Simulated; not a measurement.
# Hg3Sr3O6, r2SCAN: a self-consistent calculation at fixed positions

Program: an electronic-structure code (development build), plane waves with its own PAW datasets. The cell is a known structure type with other elements put in, at an estimated volume, with no exact symmetry. It was generated, and needn't be a real material.

## Input

Lengths are in Å, energies in eV and positions fractional. Keys for the starting density, mixing and convergence are left out.

```yaml
crystal:
  lattice:
    - [3.75783753, 0.00783476, -0.00994897]
    - [-1.8721341, 3.24810895, 0.0010101]
    - [-0.04929079, -0.02268121, 18.52614205]
  atoms:
    - { symbol: Hg, position: [0.388636, 0.006233, 0.668266] }
    - { symbol: Hg, position: [0.001812, 0.375592, 0.335219] }
    - { symbol: Hg, position: [0.617628, 0.617276, 0.00416] }
    - { symbol: Sr, position: [0.36227, 0.006371, 0.168076] }
    - { symbol: Sr, position: [0.051506, 0.413434, 0.832689] }
    - { symbol: Sr, position: [0.647383, 0.621396, 0.503605] }
    - { symbol: O, position: [0.609476, 0.602115, 0.114542] }
    - { symbol: O, position: [0.381038, 0.043851, 0.765974] }
    - { symbol: O, position: [0.000155, 0.368529, 0.433586] }
    - { symbol: O, position: [0.600935, 0.610366, 0.903727] }
    - { symbol: O, position: [0.000476, 0.366235, 0.226432] }
    - { symbol: O, position: [0.347427, 0.98657, 0.561702] }
kpoints:
  mp_grid: { grid: [6, 6, 1], shift: [0.0, 0.5, 0.5] }
magnetization:
  spin_polarized: false
scf:
  occupations: { method: fermi_dirac }
  lower_state_search: "off"
hamiltonian:
  pseudopotentials: { kind: paw }
  xc: r2scan
basis:
  ecutwfc: 500
```

## Result

- Free energy: -55564.9059 eV per cell, -4630.4088 eV per atom (its zero depends on the PAW datasets)
- Energy extrapolated to zero smearing: -55564.9058 eV per cell
- Valence electrons: 126
- k-points at the start of the run: 18
- Spin: not polarised

Electrons near each atom are the smooth valence density's integral over a sphere (radii in Å: Hg 1.40, Sr 1.40, O 0.95). The spheres may overlap, only waves up to 11 Å⁻¹ are summed, and the values aren't ionic charges.

| Atom | Electrons |
|---|---|
| Hg 1 | 19.11 |
| Hg 2 | 19.05 |
| Hg 3 | 18.94 |
| Sr 4 | 8.31 |
| Sr 5 | 8.18 |
| Sr 6 | 8.19 |
| O 7 | 5.68 |
| O 8 | 5.81 |
| O 9 | 5.80 |
| O 10 | 5.77 |
| O 11 | 5.69 |
| O 12 | 5.71 |

Long-wave Fourier components of the smooth valence density, as the integral over the cell of the density times exp(-iG·r), in electrons:

| h k l | d, Å | Re | Im |
|---|---|---|---|
| 0 0 1 | 18.526 | -0.25 | -0.84 |
| 0 0 2 | 9.263 | -0.58 | -1.61 |
| 0 0 3 | 6.175 | 15.7 | -1.51 |
| 0 0 4 | 4.631 | -0.13 | 1.61 |
| 0 0 5 | 3.705 | 0.98 | 3.37 |
| 1 0 0 | 3.260 | -12.5 | -2.52 |
| 0 1 0 | 3.252 | -13.5 | -2.31 |
| 1 -1 0 | 3.248 | -9.71 | -1.07 |
| 1 0 -1 | 3.213 | -25.5 | 37.9 |
| 1 0 1 | 3.207 | -4.61 | -9.54 |
| 0 1 -1 | 3.204 | -5.83 | -6.93 |
| 0 1 1 | 3.202 | -23.5 | 38.2 |
| 1 -1 -1 | 3.201 | 7.97 | 1.14 |
| 1 -1 1 | 3.197 | 45.7 | 0.17 |

This state isn't known to be the ground state.
